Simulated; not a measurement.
# Mn2In4Y8, a composed functional: a self-consistent calculation at fixed positions

Program: an electronic-structure code (development build), plane waves with its own PAW datasets. The cell is a known structure type with other elements put in, at an estimated volume. It was generated, and needn't be a real material.

## Input

Lengths are in Å, energies in eV and positions fractional. Keys for the starting density, mixing and convergence are left out.

```yaml
crystal:
  lattice:
    - [0.0, 5.636218, 5.636218]
    - [5.636218, 0.0, 5.636218]
    - [5.636218, 5.636218, 0.0]
  atoms:
    - { symbol: Mn, position: [0.0, 0.0, 0.0] }
    - { symbol: Mn, position: [0.25, 0.25, 0.25] }
    - { symbol: In, position: [0.625, 0.625, 0.625] }
    - { symbol: In, position: [0.125, 0.625, 0.625] }
    - { symbol: In, position: [0.625, 0.625, 0.125] }
    - { symbol: In, position: [0.625, 0.125, 0.625] }
    - { symbol: "Y", position: [0.384, 0.384, 0.384] }
    - { symbol: "Y", position: [0.402, 0.866, 0.866] }
    - { symbol: "Y", position: [0.384, 0.384, 0.848] }
    - { symbol: "Y", position: [0.866, 0.402, 0.866] }
    - { symbol: "Y", position: [0.848, 0.384, 0.384] }
    - { symbol: "Y", position: [0.866, 0.866, 0.866] }
    - { symbol: "Y", position: [0.384, 0.848, 0.384] }
    - { symbol: "Y", position: [0.866, 0.866, 0.402] }
kpoints:
  mp_grid: { grid: [3, 3, 3], shift: [0.0, 0.0, 0.0] }
magnetization:
  spin_polarized: false
scf:
  occupations: { method: fermi_dirac }
  lower_state_search: "off"
hamiltonian:
  pseudopotentials: { kind: paw }
  xc:
    exchange: { pbe: { weight: 1.0, kappa: 1.289, mu: 0.1224 } }
    correlation: pbesol
basis:
  ecutwfc: 420
```

## Result

- Free energy: -60200.8411 eV per cell, -4300.0601 eV per atom (its zero depends on the PAW datasets)
- Energy extrapolated to zero smearing: -60200.5116 eV per cell
- Valence electrons: 170
- k-points at the start of the run: 4
- Spin: not polarised

Electrons near each atom are the smooth valence density's integral over a sphere (radii in Å: Mn 1.40, In 1.40, Y 1.40). The spheres may overlap, only waves up to 11 Å⁻¹ are summed, and the values aren't ionic charges.

| Atom | Electrons |
|---|---|
| Mn 1 | 14.49 |
| Mn 2 | 14.49 |
| In 3 | 12.08 |
| In 4 | 12.08 |
| In 5 | 12.08 |
| In 6 | 12.08 |
| Y 7 | 9.11 |
| Y 8 | 9.11 |
| Y 9 | 9.11 |
| Y 10 | 9.11 |
| Y 11 | 9.11 |
| Y 12 | 9.11 |
| Y 13 | 9.11 |
| Y 14 | 9.11 |

Long-wave Fourier components of the smooth valence density, as its integral over the cell times exp(-iG·r), in electrons:

| h k l | d, Å | Re | Im |
|---|---|---|---|
| 0 1 0 | 6.508 | -6.73 | 6.73 |
| 1 0 0 | 6.508 | -6.73 | 6.73 |
| 0 0 1 | 6.508 | -6.73 | 6.73 |
| 1 1 1 | 6.508 | -6.73 | -6.73 |
| 0 1 -1 | 3.985 | 25.0 | 0.00 |
| 1 0 -1 | 3.985 | 25.0 | 0.00 |
| 1 1 2 | 3.985 | 25.0 | 0.00 |
| 1 2 1 | 3.985 | 25.0 | 0.00 |
| 1 -1 0 | 3.985 | 25.0 | 0.00 |
| 2 1 1 | 3.985 | 25.0 | 0.00 |
| 0 2 1 | 3.399 | 22.1 | 22.1 |
| 1 2 0 | 3.399 | 22.1 | 22.1 |
| 1 -1 1 | 3.399 | 22.1 | -22.1 |
| 1 -1 -1 | 3.399 | 22.1 | 22.1 |

This state isn't known to be the ground state.
